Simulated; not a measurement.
# Pb, PBE: a self-consistent calculation at fixed positions

Program: an electronic-structure code (development build), plane waves with its own PAW datasets. The system is an isolated atom, molecule or cluster in a periodic box.

## Input

Lengths are in Å, energies in eV and positions fractional. Keys for the starting density, mixing and convergence are left out.

```yaml
crystal:
  lattice:
    - [10.516515, 0.0, 0.0]
    - [0.0, 10.517901, 0.0]
    - [0.0, 0.0, 10.61918]
  atoms:
    - { symbol: Pb, position: [0.5, 0.5, 0.5], spin: 2.0 }
kpoints:
  mp_grid: { grid: [1, 1, 1], shift: [0.0, 0.0, 0.0] }
magnetization:
  spin_polarized: true
scf:
  occupations: { method: fermi_dirac }
hamiltonian:
  pseudopotentials: { kind: paw }
  xc: pbe
basis:
  ecutwfc: 420
```

## Result

- Free energy: -11903.6431 eV per cell, -11903.6431 eV per atom (its zero depends on the PAW datasets)
- Energy extrapolated to zero smearing: -11903.5476 eV per cell
- Valence electrons: 14
- k-points at the start of the run: 1
- Spin: collinear
- Total spin moment of the cell: about 2.0 μB

Electrons near each atom are the smooth valence density's integral over a sphere (radii in Å: Pb 1.40). The spheres may overlap, only waves up to 11 Å⁻¹ are summed, and the values aren't ionic charges. The spin moments are the program's own, from other spheres that don't overlap.

| Atom | Electrons | Spin moment, μB |
|---|---|---|
| Pb 1 | 11.85 | 2.00 |

Long-wave Fourier components of the smooth valence density, as its integral over the cell times exp(-iG·r), in electrons:

| h k l | d, Å | Re | Im |
|---|---|---|---|
| 0 0 1 | 10.619 | -13.1 | 0.00 |
| 0 1 0 | 10.518 | -13.1 | 0.00 |
| 1 0 0 | 10.517 | -13.1 | 0.00 |
| 0 1 1 | 7.473 | 12.3 | 0.00 |
| 0 1 -1 | 7.473 | 12.3 | 0.00 |
| 1 0 1 | 7.472 | 12.3 | 0.00 |
| 1 0 -1 | 7.472 | 12.3 | 0.00 |
| 1 1 0 | 7.437 | 12.3 | 0.00 |
| 1 -1 0 | 7.437 | 12.3 | 0.00 |
| 1 1 1 | 6.091 | -11.6 | 0.00 |
| 1 1 -1 | 6.091 | -11.6 | 0.00 |
| 1 -1 1 | 6.091 | -11.6 | 0.00 |
| 1 -1 -1 | 6.091 | -11.6 | 0.00 |
| 0 0 2 | 5.310 | 11.1 | 0.00 |

This state isn't known to be the ground state.
